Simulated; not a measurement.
# ScS, a composed functional: a self-consistent calculation at fixed positions

Program: an electronic-structure code (development build), plane waves with its own PAW datasets. The cell matches entry 1539525 of the Crystallography Open Database, at 1.038 times its volume per atom.

## Input

Lengths are in Å, energies in eV and positions fractional. Keys for the starting density, mixing and convergence are left out.

```yaml
crystal:
  lattice:
    - [0.0, 2.615111, 2.615111]
    - [2.615111, 0.0, 2.615111]
    - [2.615111, 2.615111, 0.0]
  atoms:
    - { symbol: Sc, position: [0.5, 0.5, 0.5] }
    - { symbol: S, position: [0.0, 0.0, 0.0] }
kpoints:
  mp_grid: { grid: [4, 4, 4], shift: [0, 0, 0] }
magnetization:
  spin_polarized: false
scf:
  occupations: { method: cold, width: 0.0969 }
hamiltonian:
  pseudopotentials: { kind: paw }
  xc: { exchange: pbe, correlation: pbe, exx: { coeff: 0.201 } }
basis:
  ecutwfc: 420
```

## Result

The hybrid ran on the mesh above. Its free energy and density were then corrected to a 6×6×6 mesh, by adding the change that a PBE run showed between the two meshes.

- Free energy: -3042.6300 eV per cell, -1521.3150 eV per atom (its zero depends on the PAW datasets)
- Valence electrons: 17
- k-points at the start of the run: 8
- Spin: not polarised

Electrons near each atom are the smooth valence density's integral over a sphere (radii in Å: Sc 1.40, S 1.32). The spheres may overlap, only waves up to 11 Å⁻¹ are summed, and the values aren't ionic charges.

| Atom | Electrons |
|---|---|
| Sc 1 | 9.59 |
| S 2 | 5.56 |

Long-wave Fourier components of the smooth valence density, as its integral over the cell times exp(-iG·r), in electrons:

| h k l | d, Å | Re | Im |
|---|---|---|---|
| 0 0 1 | 3.020 | -3.63 | 0.00 |
| 0 1 0 | 3.020 | -3.63 | 0.00 |
| 1 0 0 | 3.020 | -3.63 | 0.00 |
| 1 1 1 | 3.020 | -3.63 | 0.00 |
| 0 1 1 | 2.615 | 7.53 | 0.00 |
| 1 0 1 | 2.615 | 7.53 | 0.00 |
| 1 1 0 | 2.615 | 7.53 | 0.00 |
| 1 2 1 | 1.849 | 4.13 | 0.00 |
| 2 1 1 | 1.849 | 4.13 | 0.00 |
| 0 1 -1 | 1.849 | 4.13 | 0.00 |
| 1 0 -1 | 1.849 | 4.13 | 0.00 |
| 1 1 2 | 1.849 | 4.13 | 0.00 |
| 1 -1 0 | 1.849 | 4.13 | 0.00 |
| 0 1 2 | 1.577 | -2.66 | 0.00 |

This state isn't known to be the ground state.
